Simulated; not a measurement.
# Cu2Ge2Ce2, PBE: a self-consistent calculation at fixed positions

Program: an electronic-structure code (development build), plane waves with its own PAW datasets. The cell matches entry 1533361 of the Crystallography Open Database, at 0.998 times its volume per atom.

## Input

Lengths are in Å, energies in eV and positions fractional. Keys for the starting density, mixing and convergence are left out.

```yaml
crystal:
  lattice:
    - [4.29915854, 0.0, 0.0]
    - [-2.14957927, 3.72317922, 0.0]
    - [0.0, 0.0, 7.91376952]
  atoms:
    - { symbol: Cu, position: [0.3333, 0.6667, 0.25], spin: 1.0 }
    - { symbol: Cu, position: [0.6666, 0.3333, 0.75], spin: 1.0 }
    - { symbol: Ge, position: [0.3333, 0.6667, 0.75] }
    - { symbol: Ge, position: [0.6666, 0.3333, 0.25] }
    - { symbol: Ce, position: [0.0, 0.0, 0.0], spin: 1.0 }
    - { symbol: Ce, position: [0.0, 0.0, 0.5], spin: 1.0 }
kpoints:
  mp_grid: { grid: [5, 5, 3], shift: [0.0, 0.0, 0.5] }
magnetization:
  spin_polarized: true
scf:
  occupations: { method: gaussian, width: 0.0689 }
hamiltonian:
  pseudopotentials: { kind: paw }
  xc: pbe
basis:
  ecutwfc: 420
```

## Result

- Free energy: -34994.9899 eV per cell, -5832.4983 eV per atom (its zero depends on the PAW datasets)
- Energy extrapolated to zero smearing: -34994.9795 eV per cell
- Valence electrons: 90
- k-points at the start of the run: 18
- Spin: collinear
- Total spin moment of the cell: about 1.8 μB

Electrons near each atom are the smooth valence density's integral over a sphere (radii in Å: Cu 1.40, Ge 1.40, Ce 1.40). The spheres may overlap, only waves up to 11 Å⁻¹ are summed, and the values aren't ionic charges. The spin moments are the program's own, from other spheres that don't overlap.

| Atom | Electrons | Spin moment, μB |
|---|---|---|
| Cu 1 | 18.60 | 0.01 |
| Cu 2 | 18.60 | 0.01 |
| Ge 3 | 13.08 | -0.02 |
| Ge 4 | 13.08 | -0.02 |
| Ce 5 | 9.34 | 0.74 |
| Ce 6 | 9.34 | 0.74 |

Long-wave Fourier components of the smooth valence density, as its integral over the cell times exp(-iG·r), in electrons:

| h k l | d, Å | Re | Im |
|---|---|---|---|
| 0 0 2 | 3.957 | -41.2 | 0.00 |
| 1 0 0 | 3.723 | -14.3 | -0.01 |
| 1 -1 0 | 3.723 | -14.3 | -0.01 |
| 0 1 0 | 3.723 | -14.3 | 0.00 |
| 1 0 1 | 3.369 | -8.54 | 0.00 |
| 1 0 -1 | 3.369 | 8.54 | 0.00 |
| 1 -1 1 | 3.369 | 8.54 | 0.00 |
| 1 -1 -1 | 3.369 | -8.54 | 0.00 |
| 0 1 1 | 3.369 | 8.54 | 0.00 |
| 0 1 -1 | 3.369 | -8.54 | 0.00 |
| 1 0 2 | 2.712 | 30.4 | 0.01 |
| 1 0 -2 | 2.712 | 30.4 | 0.01 |
| 1 -1 2 | 2.712 | 30.4 | 0.01 |
| 1 -1 -2 | 2.712 | 30.4 | 0.01 |

This state isn't known to be the ground state. An open f shell has many self-consistent states, and a run often ends in a higher one.
